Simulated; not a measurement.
# SrPt, a composed functional: a self-consistent calculation at fixed positions

Program: an electronic-structure code (development build), plane waves with its own PAW datasets. The cell is a known structure type with other elements put in, then strained and with its atoms displaced. It was generated, and needn't be a real material.

## Input

Lengths are in Å, energies in eV and positions fractional. Keys for the starting density, mixing and convergence are left out.

```yaml
crystal:
  lattice:
    - [3.281267, 0.017769, 0.002375]
    - [-1.625246, 2.817413, -0.022713]
    - [0.003679, -0.038504, 5.023069]
  atoms:
    - { symbol: Sr, position: [0.335395, 0.720329, 0.507784] }
    - { symbol: Pt, position: [0.931116, 0.92972, 0.020833] }
kpoints:
  mp_grid: { grid: [6, 6, 4], shift: [0.0, 0.5, 0.0] }
magnetization:
  spin_polarized: false
scf:
  occupations: { method: cold, width: 0.0446 }
  lower_state_search: "off"
hamiltonian:
  pseudopotentials: { kind: paw }
  xc: { exchange: rpw86, correlation: pbe }
basis:
  ecutwfc: 420
```

## Result

- Free energy: -16183.0734 eV per cell, -8091.5367 eV per atom (its zero depends on the PAW datasets)
- Energy extrapolated to zero smearing: -16183.0730 eV per cell
- Valence electrons: 28
- k-points at the start of the run: 72
- Spin: not polarised

Electrons near each atom are the smooth valence density's integral over a sphere (radii in Å: Sr 1.40, Pt 1.40). The spheres may overlap, only waves up to 11 Å⁻¹ are summed, and the values aren't ionic charges.

| Atom | Electrons |
|---|---|
| Sr 1 | 8.26 |
| Pt 2 | 16.78 |

Long-wave Fourier components of the smooth valence density, as its integral over the cell times exp(-iG·r), in electrons:

| h k l | d, Å | Re | Im |
|---|---|---|---|
| 0 0 1 | 5.023 | 7.70 | -1.62 |
| 1 0 0 | 2.851 | 7.17 | 0.59 |
| 0 1 0 | 2.826 | 8.46 | 8.61 |
| 1 -1 0 | 2.824 | 7.02 | 2.76 |
| 0 0 2 | 2.511 | 12.1 | -2.65 |
| 1 0 -1 | 2.486 | 9.10 | 7.89 |
| 0 1 -1 | 2.479 | 8.19 | 1.30 |
| 1 0 1 | 2.473 | 10.3 | 5.56 |
| 1 -1 1 | 2.471 | 11.2 | -3.71 |
| 1 -1 -1 | 2.452 | 11.3 | -1.13 |
| 0 1 1 | 2.447 | 8.68 | -0.82 |
| 0 1 -2 | 1.892 | 3.80 | 5.63 |
| 1 0 -2 | 1.891 | 3.55 | 1.82 |
| 1 -1 2 | 1.885 | 4.13 | -0.04 |

This state isn't known to be the ground state.
